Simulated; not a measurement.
# As2Ni2Eu, PBE: a self-consistent calculation at fixed positions

Program: an electronic-structure code (development build), plane waves with its own PAW datasets. The cell is a known structure type with other elements put in, then strained and with its atoms displaced. It was generated, and needn't be a real material.

## Input

Lengths are in Å, energies in eV and positions fractional. Keys for the starting density, mixing and convergence are left out.

```yaml
crystal:
  lattice:
    - [0.002709, 4.139809, 0.00173]
    - [4.139124, 0.002709, -0.003195]
    - [2.074757, 2.069179, -4.980362]
  atoms:
    - { symbol: As, position: [0.409123, 0.407134, 0.193503] }
    - { symbol: As, position: [0.635006, 0.625039, 0.683785] }
    - { symbol: Ni, position: [0.771083, 0.241355, 0.508168] }
    - { symbol: Ni, position: [0.254195, 0.773905, 0.495873] }
    - { symbol: Eu, position: [0.014993, 0.918818, 0.048104] }
kpoints:
  mp_grid: { grid: [5, 5, 4], shift: [0.5, 0.5, 0.0] }
magnetization:
  spin_polarized: false
scf:
  occupations: { method: fermi_dirac }
  lower_state_search: "off"
hamiltonian:
  pseudopotentials: { kind: paw }
  xc: pbe
basis:
  ecutwfc: 420
```

## Result

- Free energy: -30154.5617 eV per cell, -6030.9123 eV per atom (its zero depends on the PAW datasets)
- Energy extrapolated to zero smearing: -30154.1244 eV per cell
- Valence electrons: 83
- k-points at the start of the run: 51
- Spin: not polarised

Electrons near each atom are the smooth valence density's integral over a sphere (radii in Å: As 1.40, Ni 1.38, Eu 1.40). The spheres may overlap, only waves up to 11 Å⁻¹ are summed, and the values aren't ionic charges.

| Atom | Electrons |
|---|---|
| As 1 | 14.27 |
| As 2 | 14.60 |
| Ni 3 | 17.88 |
| Ni 4 | 17.86 |
| Eu 5 | 14.81 |

Long-wave Fourier components of the smooth valence density, as its integral over the cell times exp(-iG·r), in electrons:

| h k l | d, Å | Re | Im |
|---|---|---|---|
| 0 0 1 | 4.980 | -20.2 | -3.90 |
| 0 1 1 | 3.824 | -3.99 | -1.37 |
| 1 0 0 | 3.824 | -4.17 | 1.17 |
| 1 0 1 | 3.822 | -6.08 | -7.77 |
| 0 1 0 | 3.820 | -4.58 | 7.35 |
| 1 1 1 | 2.929 | 1.75 | 7.69 |
| 1 -1 0 | 2.925 | 0.78 | -5.26 |
| 0 1 2 | 2.592 | 20.4 | 8.31 |
| 1 0 -1 | 2.591 | 18.3 | -4.36 |
| 1 0 2 | 2.589 | 21.2 | 2.84 |
| 0 1 -1 | 2.588 | 12.6 | 0.60 |
| 1 1 2 | 2.525 | 28.8 | -7.47 |
| 1 1 0 | 2.524 | 35.0 | -0.66 |
| 1 -1 -1 | 2.524 | 31.4 | -2.42 |

This state isn't known to be the ground state.
